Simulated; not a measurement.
# Ba2Cu4O4, PBEsol: a self-consistent calculation at fixed positions

Program: an electronic-structure code (development build), plane waves with its own PAW datasets. The cell matches entry 2002215 of the Crystallography Open Database, at 0.986 times its volume per atom.

## Input

Lengths are in Å, energies in eV and positions fractional. Keys for the starting density, mixing and convergence are left out.

```yaml
crystal:
  lattice:
    - [-2.84716244, 2.84716244, 5.00766215]
    - [2.84716244, -2.84716244, 5.00766215]
    - [2.84716244, 2.84716244, -5.00766215]
  atoms:
    - { symbol: Ba, position: [0.875, 0.125, 0.75] }
    - { symbol: Ba, position: [0.125, 0.875, 0.25] }
    - { symbol: Cu, position: [0.5, 0.5, 0.0] }
    - { symbol: Cu, position: [0.5, 0.0, 0.0] }
    - { symbol: Cu, position: [0.0, 0.5, 0.5] }
    - { symbol: Cu, position: [0.5, 0.5, 0.5] }
    - { symbol: O, position: [0.385, 0.135, 0.25] }
    - { symbol: O, position: [0.135, 0.385, 0.75] }
    - { symbol: O, position: [0.615, 0.865, 0.75] }
    - { symbol: O, position: [0.865, 0.615, 0.25] }
kpoints:
  mp_grid: { grid: [4, 4, 5], shift: [0.5, 0.5, 0.0] }
magnetization:
  spin_polarized: false
scf:
  occupations: { method: fermi_dirac }
  lower_state_search: "off"
hamiltonian:
  pseudopotentials: { kind: paw }
  xc: pbesol
basis:
  ecutwfc: 420
```

## Result

- Free energy: -40327.1260 eV per cell, -4032.7126 eV per atom (its zero depends on the PAW datasets)
- Energy extrapolated to zero smearing: -40327.1259 eV per cell
- Valence electrons: 120
- k-points at the start of the run: 26
- Spin: not polarised

Electrons near each atom are the smooth valence density's integral over a sphere (radii in Å: Ba 1.40, Cu 1.40, O 0.95). The spheres may overlap, only waves up to 11 Å⁻¹ are summed, and the values aren't ionic charges.

| Atom | Electrons |
|---|---|
| Ba 1 | 7.34 |
| Ba 2 | 7.34 |
| Cu 3 | 19.04 |
| Cu 4 | 19.04 |
| Cu 5 | 19.04 |
| Cu 6 | 19.04 |
| O 7 | 5.66 |
| O 8 | 5.66 |
| O 9 | 5.66 |
| O 10 | 5.66 |

Long-wave Fourier components of the smooth valence density, as its integral over the cell times exp(-iG·r), in electrons:

| h k l | d, Å | Re | Im |
|---|---|---|---|
| 0 1 0 | 4.950 | -25.9 | 0.00 |
| 0 1 -1 | 4.950 | 25.9 | 0.00 |
| 1 0 0 | 4.950 | -25.9 | 0.00 |
| 1 0 -1 | 4.950 | -25.9 | 0.00 |
| 0 2 -1 | 3.138 | 10.8 | 0.00 |
| 1 1 0 | 3.138 | -10.8 | 0.00 |
| 1 1 -2 | 3.138 | 10.8 | 0.00 |
| 2 0 -1 | 3.138 | -10.8 | 0.00 |
| 1 2 -2 | 2.880 | -35.1 | 0.00 |
| 1 2 -1 | 2.880 | -35.1 | 0.00 |
| 2 1 -2 | 2.880 | -35.1 | 0.00 |
| 2 1 -1 | 2.880 | 35.1 | 0.00 |
| 1 -1 1 | 2.847 | -23.5 | 0.00 |
| 1 -1 -1 | 2.847 | 23.5 | 0.00 |

This state isn't known to be the ground state.
